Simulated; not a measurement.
# LaFeGe3, PBE: a self-consistent calculation at fixed positions

Program: an electronic-structure code (development build), plane waves with its own PAW datasets. The cell matches entry 2204979 of the Crystallography Open Database, at 1.042 times its volume per atom.

## Input

Lengths are in Å, energies in eV and positions fractional. Keys for the starting density, mixing and convergence are left out.

```yaml
crystal:
  lattice:
    - [0.0, 4.426569, 0.0]
    - [4.426569, 0.0, 0.0]
    - [2.213284, 2.213284, -5.055474]
  atoms:
    - { symbol: La, position: [0.0, 0.0, 0.0] }
    - { symbol: Fe, position: [0.6636, 0.6636, 0.6728] }
    - { symbol: Ge, position: [0.43307, 0.43307, 0.13386] }
    - { symbol: Ge, position: [0.75686, 0.25686, 0.48628] }
    - { symbol: Ge, position: [0.25686, 0.75686, 0.48628] }
kpoints:
  mp_grid: { grid: [5, 5, 4], shift: [0.5, 0.5, 0.5] }
magnetization:
  spin_polarized: false
scf:
  occupations: { method: fermi_dirac }
  lower_state_search: "off"
hamiltonian:
  pseudopotentials: { kind: paw }
  xc: pbe
basis:
  ecutwfc: 420
```

## Result

- Free energy: -23618.1616 eV per cell, -4723.6323 eV per atom (its zero depends on the PAW datasets)
- Energy extrapolated to zero smearing: -23618.1135 eV per cell
- Valence electrons: 69
- k-points at the start of the run: 30
- Spin: not polarised

Electrons near each atom are the smooth valence density's integral over a sphere (radii in Å: La 1.40, Fe 1.40, Ge 1.40). The spheres may overlap, only waves up to 11 Å⁻¹ are summed, and the values aren't ionic charges.

| Atom | Electrons |
|---|---|
| La 1 | 8.22 |
| Fe 2 | 15.95 |
| Ge 3 | 12.96 |
| Ge 4 | 13.00 |
| Ge 5 | 13.00 |

Long-wave Fourier components of the smooth valence density, as its integral over the cell times exp(-iG·r), in electrons:

| h k l | d, Å | Re | Im |
|---|---|---|---|
| 0 0 1 | 5.056 | -15.1 | 1.46 |
| 0 1 0 | 4.055 | -11.0 | 6.82 |
| 0 1 1 | 4.055 | -11.0 | -6.82 |
| 1 0 0 | 4.055 | -11.0 | 6.82 |
| 1 0 1 | 4.055 | -11.0 | -6.82 |
| 1 1 1 | 3.130 | 6.10 | 0.00 |
| 1 -1 0 | 3.130 | 6.10 | 0.00 |
| 0 1 2 | 2.682 | 11.1 | 7.99 |
| 0 1 -1 | 2.682 | 11.1 | -7.99 |
| 1 0 2 | 2.682 | 11.1 | 7.99 |
| 1 0 -1 | 2.682 | 11.1 | -7.99 |
| 1 1 0 | 2.661 | 22.0 | -4.24 |
| 1 1 2 | 2.661 | 22.0 | 4.24 |
| 1 -1 1 | 2.661 | 22.0 | 4.24 |

This state isn't known to be the ground state.
